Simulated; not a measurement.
# ThHg3, r2SCAN: a self-consistent calculation at fixed positions

Program: an electronic-structure code (development build), plane waves with its own PAW datasets. The cell is a known structure type with other elements put in, at an estimated volume. It was generated, and needn't be a real material.

## Input

Lengths are in Å, energies in eV and positions fractional. Keys for the starting density, mixing and convergence are left out.

```yaml
crystal:
  lattice:
    - [4.598085, 0.0, 0.0]
    - [0.0, 4.598085, 0.0]
    - [0.0, 0.0, 4.598085]
  atoms:
    - { symbol: Th, position: [0.0, 0.0, 0.0] }
    - { symbol: Hg, position: [0.0, 0.5, 0.5] }
    - { symbol: Hg, position: [0.5, 0.0, 0.5] }
    - { symbol: Hg, position: [0.5, 0.5, 0.0] }
kpoints:
  mp_grid: { grid: [4, 4, 4], shift: [0.0, 0.0, 0.0] }
magnetization:
  spin_polarized: false
scf:
  occupations: { method: fermi_dirac, width: 0.1174 }
  lower_state_search: "off"
hamiltonian:
  pseudopotentials: { kind: paw }
  xc: r2scan
basis:
  ecutwfc: 500
```

## Result

- Free energy: -54728.8127 eV per cell, -13682.2032 eV per atom (its zero depends on the PAW datasets)
- Energy extrapolated to zero smearing: -54728.7112 eV per cell
- Valence electrons: 72
- k-points at the start of the run: 10
- Spin: not polarised

Electrons near each atom are the smooth valence density's integral over a sphere (radii in Å: Th 1.40, Hg 1.40). The spheres may overlap, only waves up to 11 Å⁻¹ are summed, and the values aren't ionic charges.

| Atom | Electrons |
|---|---|
| Th 1 | 8.47 |
| Hg 2 | 18.68 |
| Hg 3 | 18.68 |
| Hg 4 | 18.68 |

Long-wave Fourier components of the smooth valence density, as the integral over the cell of the density times exp(-iG·r), in electrons:

| h k l | d, Å | Re | Im |
|---|---|---|---|
| 0 0 1 | 4.598 | -9.12 | 0.00 |
| 0 1 0 | 4.598 | -9.12 | 0.00 |
| 1 0 0 | 4.598 | -9.12 | 0.00 |
| 0 1 1 | 3.251 | -9.04 | 0.00 |
| 0 1 -1 | 3.251 | -9.04 | 0.00 |
| 1 0 1 | 3.251 | -9.04 | 0.00 |
| 1 0 -1 | 3.251 | -9.04 | 0.00 |
| 1 1 0 | 3.251 | -9.04 | 0.00 |
| 1 -1 0 | 3.251 | -9.04 | 0.00 |
| 1 1 1 | 2.655 | 36.2 | 0.00 |
| 1 1 -1 | 2.655 | 36.2 | 0.00 |
| 1 -1 1 | 2.655 | 36.2 | 0.00 |
| 1 -1 -1 | 2.655 | 36.2 | 0.00 |
| 0 0 2 | 2.299 | 30.3 | 0.00 |

This state isn't known to be the ground state.
